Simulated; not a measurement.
# Li2Pt, PBE: a self-consistent calculation at fixed positions

Program: an electronic-structure code (development build), plane waves with its own PAW datasets. The cell matches entry 1538005 of the Crystallography Open Database, at 1.038 times its volume per atom.

## Input

Lengths are in Å, energies in eV and positions fractional. Keys for the starting density, mixing and convergence are left out.

```yaml
crystal:
  lattice:
    - [4.252992, 0.0, 0.0]
    - [-2.126496, 3.683202, 0.0]
    - [0.0, 0.0, 2.688498]
  atoms:
    - { symbol: Li, position: [0.3333, 0.6667, 0.5] }
    - { symbol: Li, position: [0.6666, 0.3333, 0.5] }
    - { symbol: Pt, position: [0.0, 0.0, 0.0] }
kpoints:
  mp_grid: { grid: [5, 5, 7], shift: [0.0, 0.0, 0.5] }
magnetization:
  spin_polarized: false
scf:
  occupations: { method: fermi_dirac }
  lower_state_search: "off"
hamiltonian:
  pseudopotentials: { kind: paw }
  xc: pbe
basis:
  ecutwfc: 420
```

## Result

- Free energy: -12934.0711 eV per cell, -4311.3570 eV per atom (its zero depends on the PAW datasets)
- Energy extrapolated to zero smearing: -12934.0654 eV per cell
- Valence electrons: 24
- k-points at the start of the run: 36
- Spin: not polarised

Electrons near each atom are the smooth valence density's integral over a sphere (radii in Å: Li 1.40, Pt 1.40). The spheres may overlap, only waves up to 11 Å⁻¹ are summed, and the values aren't ionic charges.

| Atom | Electrons |
|---|---|
| Li 1 | 2.89 |
| Li 2 | 2.89 |
| Pt 3 | 16.96 |

Long-wave Fourier components of the smooth valence density, as its integral over the cell times exp(-iG·r), in electrons:

| h k l | d, Å | Re | Im |
|---|---|---|---|
| 0 1 0 | 3.683 | 10.7 | 0.00 |
| 1 0 0 | 3.683 | 10.7 | 0.00 |
| 1 -1 0 | 3.683 | 10.7 | 0.00 |
| 0 0 1 | 2.688 | 6.18 | 0.00 |
| 0 1 1 | 2.171 | 8.85 | 0.00 |
| 0 1 -1 | 2.171 | 8.85 | 0.00 |
| 1 0 1 | 2.171 | 8.85 | 0.00 |
| 1 0 -1 | 2.171 | 8.85 | 0.00 |
| 1 -1 1 | 2.171 | 8.85 | 0.00 |
| 1 -1 -1 | 2.171 | 8.85 | 0.00 |
| 1 1 0 | 2.127 | 10.1 | 0.00 |
| 1 -2 0 | 2.127 | 10.1 | 0.00 |
| 2 -1 0 | 2.127 | 10.1 | 0.00 |
| 0 2 0 | 1.842 | 3.97 | 0.00 |

This state isn't known to be the ground state.
